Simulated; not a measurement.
# Ir4Lu4Ge4, r2SCAN: a self-consistent calculation at fixed positions

Program: an electronic-structure code (development build), plane waves with its own PAW datasets. The cell is disordered. It was generated, and needn't be a real material.

## Input

Lengths are in Å, energies in eV and positions fractional. Keys for the starting density, mixing and convergence are left out.

```yaml
crystal:
  lattice:
    - [5.929251, 0.422506, -0.602785]
    - [-0.224791, 5.914025, 0.349977]
    - [0.143307, 0.390717, 6.829373]
  atoms:
    - { symbol: Ir, position: [0.037173, 0.700423, 0.271822] }
    - { symbol: Ir, position: [0.660508, 0.497939, 0.303663] }
    - { symbol: Ir, position: [0.276446, 0.339374, 0.698558] }
    - { symbol: Ir, position: [0.718343, 0.580792, 0.875022] }
    - { symbol: Lu, position: [0.721197, 0.121474, 0.743607] }
    - { symbol: Lu, position: [0.253275, 0.89729, 0.935487] }
    - { symbol: Lu, position: [0.417774, 0.781731, 0.532138] }
    - { symbol: Lu, position: [0.020545, 0.156986, 0.380969] }
    - { symbol: Ge, position: [0.977446, 0.727554, 0.625003] }
    - { symbol: Ge, position: [0.041446, 0.30385, 0.985286] }
    - { symbol: Ge, position: [0.68128, 0.893565, 0.119208] }
    - { symbol: Ge, position: [0.508354, 0.260844, 0.054366] }
kpoints:
  mp_grid: { grid: [3, 3, 3], shift: [0.5, 0.0, 0.0] }
magnetization:
  spin_polarized: false
scf:
  occupations: { method: fermi_dirac, width: 0.0333 }
  lower_state_search: "off"
hamiltonian:
  pseudopotentials: { kind: paw }
  xc: r2scan
basis:
  ecutwfc: 500
```

## Result

- Free energy: -123984.1381 eV per cell, -10332.0115 eV per atom (its zero depends on the PAW datasets)
- Energy extrapolated to zero smearing: -123984.1228 eV per cell
- Valence electrons: 224
- k-points at the start of the run: 14
- Spin: not polarised

Electrons near each atom are the smooth valence density's integral over a sphere (radii in Å: Ir 1.40, Lu 1.40, Ge 1.40). The spheres may overlap, only waves up to 11 Å⁻¹ are summed, and the values aren't ionic charges.

| Atom | Electrons |
|---|---|
| Ir 1 | 16.08 |
| Ir 2 | 15.97 |
| Ir 3 | 15.94 |
| Ir 4 | 16.06 |
| Lu 5 | 23.00 |
| Lu 6 | 22.96 |
| Lu 7 | 22.97 |
| Lu 8 | 22.95 |
| Ge 9 | 13.22 |
| Ge 10 | 13.23 |
| Ge 11 | 13.34 |
| Ge 12 | 13.28 |

Long-wave Fourier components of the smooth valence density, as its integral over the cell times exp(-iG·r), in electrons:

| h k l | d, Å | Re | Im |
|---|---|---|---|
| 0 0 1 | 6.775 | 4.92 | 13.9 |
| 1 0 0 | 5.954 | 6.18 | 5.24 |
| 0 1 0 | 5.885 | 13.5 | 5.59 |
| 0 1 1 | 4.727 | 10.9 | -4.74 |
| 1 0 -1 | 4.660 | -15.3 | 22.0 |
| 1 0 1 | 4.306 | -4.39 | -8.56 |
| 1 1 0 | 4.263 | 12.4 | -20.7 |
| 0 1 -1 | 4.205 | -1.24 | -21.6 |
| 1 -1 0 | 4.112 | -6.50 | -0.71 |
| 1 -1 -1 | 3.751 | 0.58 | -9.41 |
| 1 1 1 | 3.655 | -28.2 | 1.56 |
| 1 1 -1 | 3.563 | 0.81 | 6.40 |
| 0 0 2 | 3.388 | 2.90 | 12.1 |
| 1 -1 1 | 3.319 | -9.96 | -41.2 |

This state isn't known to be the ground state.
